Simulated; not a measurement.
# V2Cl4, r2SCAN: a self-consistent calculation at fixed positions

Program: an electronic-structure code (development build), plane waves with its own PAW datasets. The cell is a known structure type with other elements put in, at an estimated volume. It was generated, and needn't be a real material.

## Input

Lengths are in Å, energies in eV and positions fractional. Keys for the starting density, mixing and convergence are left out.

```yaml
crystal:
  lattice:
    - [5.76058779, 0.0, 0.0]
    - [0.0, 5.76058779, 0.0]
    - [0.0, 0.0, 3.78673204]
  atoms:
    - { symbol: V, position: [0.0, 0.0, 0.0], spin: 3.0 }
    - { symbol: V, position: [0.5, 0.5, 0.5], spin: 3.0 }
    - { symbol: Cl, position: [0.304, 0.304, 0.0] }
    - { symbol: Cl, position: [0.696, 0.696, 0.0] }
    - { symbol: Cl, position: [0.804, 0.196, 0.5] }
    - { symbol: Cl, position: [0.196, 0.804, 0.5] }
kpoints:
  mp_grid: { grid: [3, 3, 5], shift: [0.0, 0.0, 0.0] }
magnetization:
  spin_polarized: true
scf:
  occupations: { method: gaussian, width: 0.0783 }
hamiltonian:
  pseudopotentials: { kind: paw }
  xc: r2scan
basis:
  ecutwfc: 500
```

## Result

- Free energy: -10178.1945 eV per cell, -1696.3657 eV per atom (its zero depends on the PAW datasets)
- Energy extrapolated to zero smearing: -10178.1945 eV per cell
- Valence electrons: 54
- k-points at the start of the run: 9
- Spin: collinear
- Total spin moment of the cell: about 6.0 μB

Electrons near each atom are the smooth valence density's integral over a sphere (radii in Å: V 1.40, Cl 1.28). The spheres may overlap, only waves up to 11 Å⁻¹ are summed, and the values aren't ionic charges. The spin moments are the program's own, from other spheres that don't overlap.

| Atom | Electrons | Spin moment, μB |
|---|---|---|
| V 1 | 11.96 | 2.48 |
| V 2 | 11.96 | 2.48 |
| Cl 3 | 6.32 | 0.01 |
| Cl 4 | 6.32 | 0.01 |
| Cl 5 | 6.32 | 0.01 |
| Cl 6 | 6.32 | 0.01 |

Long-wave Fourier components of the smooth valence density, as the integral over the cell of the density times exp(-iG·r), in electrons:

| h k l | d, Å | Re | Im |
|---|---|---|---|
| 1 1 0 | 4.073 | 21.8 | 0.00 |
| 1 -1 0 | 4.073 | 21.8 | 0.00 |
| 0 1 1 | 3.164 | 12.2 | 0.00 |
| 0 1 -1 | 3.164 | 12.2 | 0.00 |
| 1 0 1 | 3.164 | 12.2 | 0.00 |
| 1 0 -1 | 3.164 | 12.2 | 0.00 |
| 0 2 0 | 2.880 | 6.06 | 0.00 |
| 2 0 0 | 2.880 | 6.06 | 0.00 |
| 1 1 1 | 2.773 | -11.1 | 0.00 |
| 1 1 -1 | 2.773 | -11.1 | 0.00 |
| 1 -1 1 | 2.773 | 11.1 | 0.00 |
| 1 -1 -1 | 2.773 | 11.1 | 0.00 |
| 1 2 0 | 2.576 | 6.48 | 0.00 |
| 1 -2 0 | 2.576 | -6.48 | 0.00 |

This state isn't known to be the ground state.
